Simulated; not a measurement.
# Ga4Ni2Sc2O, HSE06: a self-consistent calculation at fixed positions

Program: an electronic-structure code (development build), plane waves with its own PAW datasets. The cell is a crystal's, with a point defect. It was generated, and needn't be a real material.

## Input

Lengths are in Å, energies in eV and positions fractional. Keys for the starting density, mixing and convergence are left out.

```yaml
crystal:
  lattice:
    - [4.008873, 0.046987, 0.003853]
    - [1.948848, -4.659696, -0.078453]
    - [-0.006172, -0.108839, -6.458969]
  atoms:
    - { symbol: Ga, position: [0.384194, 0.251987, 0.067493] }
    - { symbol: Ga, position: [0.671839, 0.721348, 0.544074] }
    - { symbol: Ga, position: [0.648396, 0.707971, 0.920799] }
    - { symbol: Ga, position: [0.330534, 0.274777, 0.41191] }
    - { symbol: Ni, position: [0.173903, 0.60331, 0.771249] }
    - { symbol: Ni, position: [0.792864, 0.39955, 0.251614] }
    - { symbol: Sc, position: [0.958528, 0.161994, 0.750123] }
    - { symbol: Sc, position: [0.094655, 0.787318, 0.254369] }
    - { symbol: O, position: [0.518228, 0.965234, 0.719331] }
kpoints:
  mp_grid: { grid: [3, 3, 2], shift: [0, 0, 0] }
magnetization:
  spin_polarized: false
scf:
  occupations: { method: fermi_dirac, width: 0.0138 }
hamiltonian:
  pseudopotentials: { kind: paw }
  xc: hse06
total_charge: 1
basis:
  ecutwfc: 420
```

## Result

The hybrid ran on the mesh above. Its free energy and density were then corrected to a 5×4×3 mesh, by adding the change that a PBE run showed between the two meshes.

- Free energy: -31662.4743 eV per cell, -3518.0527 eV per atom (its zero depends on the PAW datasets)
- Valence electrons: 115
- k-points at the start of the run: 10
- Spin: not polarised

Electrons near each atom are the smooth valence density's integral over a sphere (radii in Å: Ga 1.40, Ni 1.38, Sc 1.40, O 0.95). The spheres may overlap, only waves up to 11 Å⁻¹ are summed, and the values aren't ionic charges.

| Atom | Electrons |
|---|---|
| Ga 1 | 12.34 |
| Ga 2 | 13.30 |
| Ga 3 | 13.04 |
| Ga 4 | 12.41 |
| Ni 5 | 18.00 |
| Ni 6 | 18.05 |
| Sc 7 | 9.58 |
| Sc 8 | 9.52 |
| O 9 | 6.02 |

Long-wave Fourier components of the smooth valence density, as its integral over the cell times exp(-iG·r), in electrons:

| h k l | d, Å | Re | Im |
|---|---|---|---|
| 0 0 1 | 6.456 | 0.52 | 3.06 |
| 0 1 0 | 4.680 | -20.8 | 1.99 |
| 0 1 1 | 3.852 | -24.1 | 5.46 |
| 0 1 -1 | 3.729 | 20.4 | -7.05 |
| 1 0 0 | 3.716 | -3.92 | 0.96 |
| 1 1 0 | 3.654 | -15.0 | -0.23 |
| 1 0 -1 | 3.241 | -9.04 | -2.48 |
| 0 0 2 | 3.228 | -21.8 | 7.08 |
| 1 0 1 | 3.200 | 5.71 | -1.29 |
| 1 1 1 | 3.196 | -2.79 | -2.86 |
| 1 1 -1 | 3.163 | 10.1 | 8.15 |
| 0 1 2 | 2.700 | 5.94 | -5.75 |
| 0 1 -2 | 2.616 | 12.3 | 7.36 |
| 1 -1 0 | 2.491 | 3.59 | -4.29 |

This state isn't known to be the ground state.
